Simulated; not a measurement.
# Na2MgC2O6, PBE: a self-consistent calculation at fixed positions

Program: an electronic-structure code (development build), plane waves with its own PAW datasets. The cell is a slab in vacuum. It was generated, and needn't be a real material.

## Input

Lengths are in Å, energies in eV and positions fractional. Keys for the starting density, mixing and convergence are left out.

```yaml
crystal:
  lattice:
    - [4.948966, 0.0, 0.0]
    - [-2.48628, -5.699442, 0.0]
    - [0.0, 0.0, 15.500013]
  atoms:
    - { symbol: Na, position: [0.490748, 0.472132, 0.183943] }
    - { symbol: Na, position: [0.919152, 0.32731, 0.078735] }
    - { symbol: Mg, position: [0.214553, 0.905108, 0.140582] }
    - { symbol: C, position: [0.609872, 0.751187, 0.017515] }
    - { symbol: C, position: [0.759032, 0.061925, 0.245308] }
    - { symbol: O, position: [0.116874, 0.622579, 0.211533] }
    - { symbol: O, position: [0.814207, 0.70989, 0.079661] }
    - { symbol: O, position: [0.358615, 0.730528, 0.040271] }
    - { symbol: O, position: [0.263041, 0.1881, 0.051377] }
    - { symbol: O, position: [0.621069, 0.108889, 0.185464] }
    - { symbol: O, position: [0.041524, 0.067838, 0.230161] }
kpoints:
  mp_grid: { grid: [4, 3, 1], shift: [0.0, 0.5, 0.0] }
magnetization:
  spin_polarized: false
scf:
  occupations: { method: fermi_dirac }
  lower_state_search: "off"
hamiltonian:
  pseudopotentials: { kind: paw }
  xc: pbe
basis:
  ecutwfc: 420
```

## Result

- Free energy: -8796.1965 eV per cell, -799.6542 eV per atom (its zero depends on the PAW datasets)
- Energy extrapolated to zero smearing: -8796.0585 eV per cell
- Valence electrons: 72
- k-points at the start of the run: 7
- Spin: not polarised

Electrons near each atom are the smooth valence density's integral over a sphere (radii in Å: Na 1.40, Mg 1.40, C 1.06, O 0.95). The spheres may overlap, only waves up to 11 Å⁻¹ are summed, and the values aren't ionic charges.

| Atom | Electrons |
|---|---|
| Na 1 | 8.27 |
| Na 2 | 8.33 |
| Mg 3 | 9.63 |
| C 4 | 4.49 |
| C 5 | 4.67 |
| O 6 | 5.43 |
| O 7 | 5.63 |
| O 8 | 5.87 |
| O 9 | 5.39 |
| O 10 | 5.95 |
| O 11 | 5.68 |

Long-wave Fourier components of the smooth valence density, as its integral over the cell times exp(-iG·r), in electrons:

| h k l | d, Å | Re | Im |
|---|---|---|---|
| 0 0 1 | 15.500 | 42.6 | -47.5 |
| 0 0 2 | 7.750 | -4.82 | -42.6 |
| 0 1 0 | 5.699 | 4.02 | 2.26 |
| 0 1 1 | 5.349 | -1.28 | -0.59 |
| 0 1 -1 | 5.349 | 0.76 | 8.02 |
| 0 0 3 | 5.167 | -14.8 | -9.86 |
| 0 1 2 | 4.591 | -3.45 | 4.23 |
| 0 1 -2 | 4.591 | -5.62 | 5.00 |
| 1 -1 0 | 4.543 | -0.95 | -0.34 |
| 1 0 0 | 4.536 | 2.62 | -6.17 |
| 1 -1 1 | 4.360 | -2.70 | 0.83 |
| 1 -1 -1 | 4.360 | 1.58 | -2.12 |
| 1 0 1 | 4.354 | -3.67 | -7.64 |
| 1 0 -1 | 4.354 | 3.86 | -1.41 |

This state isn't known to be the ground state.
